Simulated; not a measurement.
# Ir3Pr, a composed functional: a self-consistent calculation at fixed positions

Program: an electronic-structure code (development build), plane waves with its own PAW datasets. The cell is a known structure type with other elements put in, at an estimated volume. It was generated, and needn't be a real material.

## Input

Lengths are in Å, energies in eV and positions fractional. Keys for the starting density, mixing and convergence are left out.

```yaml
crystal:
  lattice:
    - [3.904021, 0.0, 0.0]
    - [0.0, 3.904021, 0.0]
    - [0.0, 0.0, 3.904021]
  atoms:
    - { symbol: Ir, position: [0.0, 0.5, 0.5], spin: 1.0 }
    - { symbol: Ir, position: [0.5, 0.0, 0.5], spin: -1.0 }
    - { symbol: Ir, position: [0.5, 0.5, 0.0], spin: 1.0 }
    - { symbol: Pr, position: [0.0, 0.0, 0.0], spin: -2.0 }
kpoints:
  mp_grid: { grid: [5, 5, 5], shift: [0, 0, 0] }
magnetization:
  spin_polarized: true
scf:
  occupations: { method: fermi_dirac, width: 0.0166 }
hamiltonian:
  pseudopotentials: { kind: paw }
  xc:
    exchange: pbe
    correlation: pbe
    exx: { coeff: 0.151, omega: 0.135 }
basis:
  ecutwfc: 420
```

## Result

- Free energy: -42745.8969 eV per cell, -10686.4742 eV per atom (its zero depends on the PAW datasets)
- Energy extrapolated to zero smearing: -42745.8964 eV per cell
- Valence electrons: 64
- k-points at the start of the run: 18
- Spin: collinear
- Total spin moment of the cell: about -1.3 μB

Electrons near each atom are the smooth valence density's integral over a sphere (radii in Å: Ir 1.40, Pr 1.40). The spheres may overlap, only waves up to 11 Å⁻¹ are summed, and the values aren't ionic charges. The spin moments are the program's own, from other spheres that don't overlap.

| Atom | Electrons | Spin moment, μB |
|---|---|---|
| Ir 1 | 16.34 | -0.01 |
| Ir 2 | 16.34 | -0.01 |
| Ir 3 | 16.34 | -0.01 |
| Pr 4 | 11.13 | -1.17 |

Long-wave Fourier components of the smooth valence density, as the integral over the cell of the density times exp(-iG·r), in electrons:

| h k l | d, Å | Re | Im |
|---|---|---|---|
| 0 0 1 | 3.904 | -4.54 | 0.00 |
| 0 1 0 | 3.904 | -4.54 | 0.00 |
| 1 0 0 | 3.904 | -4.54 | 0.00 |
| 0 1 1 | 2.761 | -4.28 | 0.00 |
| 0 1 -1 | 2.761 | -4.29 | 0.00 |
| 1 0 1 | 2.761 | -4.28 | 0.00 |
| 1 0 -1 | 2.761 | -4.29 | 0.00 |
| 1 1 0 | 2.761 | -4.28 | 0.00 |
| 1 -1 0 | 2.761 | -4.29 | 0.00 |
| 1 1 1 | 2.254 | 24.0 | 0.00 |
| 1 1 -1 | 2.254 | 23.9 | 0.00 |
| 1 -1 1 | 2.254 | 23.9 | 0.00 |
| 1 -1 -1 | 2.254 | 23.9 | 0.00 |
| 0 0 2 | 1.952 | 18.3 | 0.00 |

This state isn't known to be the ground state. A hybrid can settle in a wrong state on a partly filled d or f shell, so these values are doubtful.
